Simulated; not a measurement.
# NH3, PBE: a self-consistent calculation at fixed positions

Program: an electronic-structure code (development build), plane waves with its own PAW datasets. The system is an isolated atom, molecule or cluster in a periodic box.

## Input

Lengths are in Å, energies in eV and positions fractional. Keys for the starting density, mixing and convergence are left out.

```yaml
crystal:
  lattice:
    - [10.707729, 0.0, 0.0]
    - [0.0, 11.267643, 0.0]
    - [0.0, 0.0, 11.149475]
  atoms:
    - { symbol: "N", position: [0.541304393, 0.492216967, 0.501340899] }
    - { symbol: H, position: [0.53412042, 0.460406897, 0.440521948] }
    - { symbol: H, position: [0.497526326, 0.435902011, 0.559478052] }
    - { symbol: H, position: [0.458695607, 0.564097989, 0.487092787] }
kpoints:
  mp_grid: { grid: [1, 1, 1], shift: [0.0, 0.0, 0.0] }
magnetization:
  spin_polarized: false
scf:
  occupations: { method: fermi_dirac }
  lower_state_search: "off"
hamiltonian:
  pseudopotentials: { kind: paw }
  xc: pbe
basis:
  ecutwfc: 420
```

## Result

- Free energy: -429.7008 eV per cell, -107.4252 eV per atom (its zero depends on the PAW datasets)
- Energy extrapolated to zero smearing: -429.7008 eV per cell
- Valence electrons: 8
- k-points at the start of the run: 1
- Spin: not polarised

Electrons near each atom are the smooth valence density's integral over a sphere (radii in Å: N 1.02, H 0.66). The spheres may overlap, only waves up to 11 Å⁻¹ are summed, and the values aren't ionic charges.

| Atom | Electrons |
|---|---|
| N 1 | 5.52 |
| H 2 | 1.59 |
| H 3 | 0.96 |
| H 4 | 0.69 |

Long-wave Fourier components of the smooth valence density, as its integral over the cell times exp(-iG·r), in electrons:

| h k l | d, Å | Re | Im |
|---|---|---|---|
| 0 1 0 | 11.268 | -7.59 | -0.41 |
| 0 0 1 | 11.149 | -7.64 | 0.01 |
| 1 0 0 | 10.708 | -7.46 | 1.36 |
| 0 1 1 | 7.925 | 7.32 | 0.38 |
| 0 1 -1 | 7.925 | 7.20 | 0.37 |
| 1 1 0 | 7.762 | 7.23 | -0.92 |
| 1 -1 0 | 7.762 | 6.94 | -1.72 |
| 1 0 1 | 7.723 | 7.14 | -1.31 |
| 1 0 -1 | 7.723 | 7.11 | -1.30 |
| 1 1 1 | 6.370 | -6.98 | 0.88 |
| 1 1 -1 | 6.370 | -6.84 | 0.92 |
| 1 -1 1 | 6.370 | -6.59 | 1.65 |
| 1 -1 -1 | 6.370 | -6.68 | 1.62 |
| 0 2 0 | 5.634 | 6.52 | 0.76 |

This state isn't known to be the ground state.
